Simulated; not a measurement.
# O6FeHf, r2SCAN: a self-consistent calculation at fixed positions

Program: an electronic-structure code (development build), plane waves with its own PAW datasets. The cell is a known structure type with other elements put in, at an estimated volume. It was generated, and needn't be a real material.

## Input

Lengths are in Å, energies in eV and positions fractional. Keys for the starting density, mixing and convergence are left out.

```yaml
crystal:
  lattice:
    - [0.0, 3.79340564, 3.79340564]
    - [3.79340564, 0.0, 3.79340564]
    - [3.79340564, 3.79340564, 0.0]
  atoms:
    - { symbol: O, position: [0.24491, 0.24491, 0.75509] }
    - { symbol: O, position: [0.75509, 0.75509, 0.24491] }
    - { symbol: O, position: [0.75509, 0.24491, 0.24491] }
    - { symbol: O, position: [0.24491, 0.75509, 0.75509] }
    - { symbol: O, position: [0.24491, 0.75509, 0.24491] }
    - { symbol: O, position: [0.75509, 0.24491, 0.75509] }
    - { symbol: Fe, position: [0.5, 0.5, 0.5] }
    - { symbol: Hf, position: [0.0, 0.0, 0.0] }
kpoints:
  mp_grid: { grid: [4, 4, 4], shift: [0.0, 0.0, 0.0] }
magnetization:
  spin_polarized: true
scf:
  occupations: { method: fermi_dirac }
hamiltonian:
  pseudopotentials: { kind: paw }
  xc: r2scan
basis:
  ecutwfc: 500
```

## Result

- Free energy: -23621.9714 eV per cell, -2952.7464 eV per atom (its zero depends on the PAW datasets)
- Energy extrapolated to zero smearing: -23621.8993 eV per cell
- Valence electrons: 78
- k-points at the start of the run: 8
- Spin: collinear
- Total spin moment of the cell: about 6.0 μB

Electrons near each atom are the smooth valence density's integral over a sphere (radii in Å: O 0.95, Fe 1.40, Hf 1.40). The spheres may overlap, only waves up to 11 Å⁻¹ are summed, and the values aren't ionic charges. The spin moments are the program's own, from other spheres that don't overlap.

| Atom | Electrons | Spin moment, μB |
|---|---|---|
| O 1 | 5.62 | 0.57 |
| O 2 | 5.62 | 0.57 |
| O 3 | 5.62 | 0.57 |
| O 4 | 5.62 | 0.57 |
| O 5 | 5.62 | 0.57 |
| O 6 | 5.62 | 0.57 |
| Fe 7 | 16.36 | 2.12 |
| Hf 8 | 26.23 | -0.03 |

Long-wave Fourier components of the smooth valence density, as its integral over the cell times exp(-iG·r), in electrons:

| h k l | d, Å | Re | Im |
|---|---|---|---|
| 0 0 1 | 4.380 | 8.88 | 0.00 |
| 0 1 0 | 4.380 | 8.88 | 0.00 |
| 1 0 0 | 4.380 | 8.88 | 0.00 |
| 1 1 1 | 4.380 | 8.88 | 0.00 |
| 0 1 1 | 3.793 | 42.1 | 0.00 |
| 1 0 1 | 3.793 | 42.1 | 0.00 |
| 1 1 0 | 3.793 | 42.1 | 0.00 |
| 0 1 -1 | 2.682 | 18.4 | 0.00 |
| 1 0 -1 | 2.682 | 18.4 | 0.00 |
| 1 1 2 | 2.682 | 18.4 | 0.00 |
| 1 2 1 | 2.682 | 18.4 | 0.00 |
| 1 -1 0 | 2.682 | 18.4 | 0.00 |
| 2 1 1 | 2.682 | 18.4 | 0.00 |
| 0 1 2 | 2.288 | 4.59 | 0.00 |

This state isn't known to be the ground state.
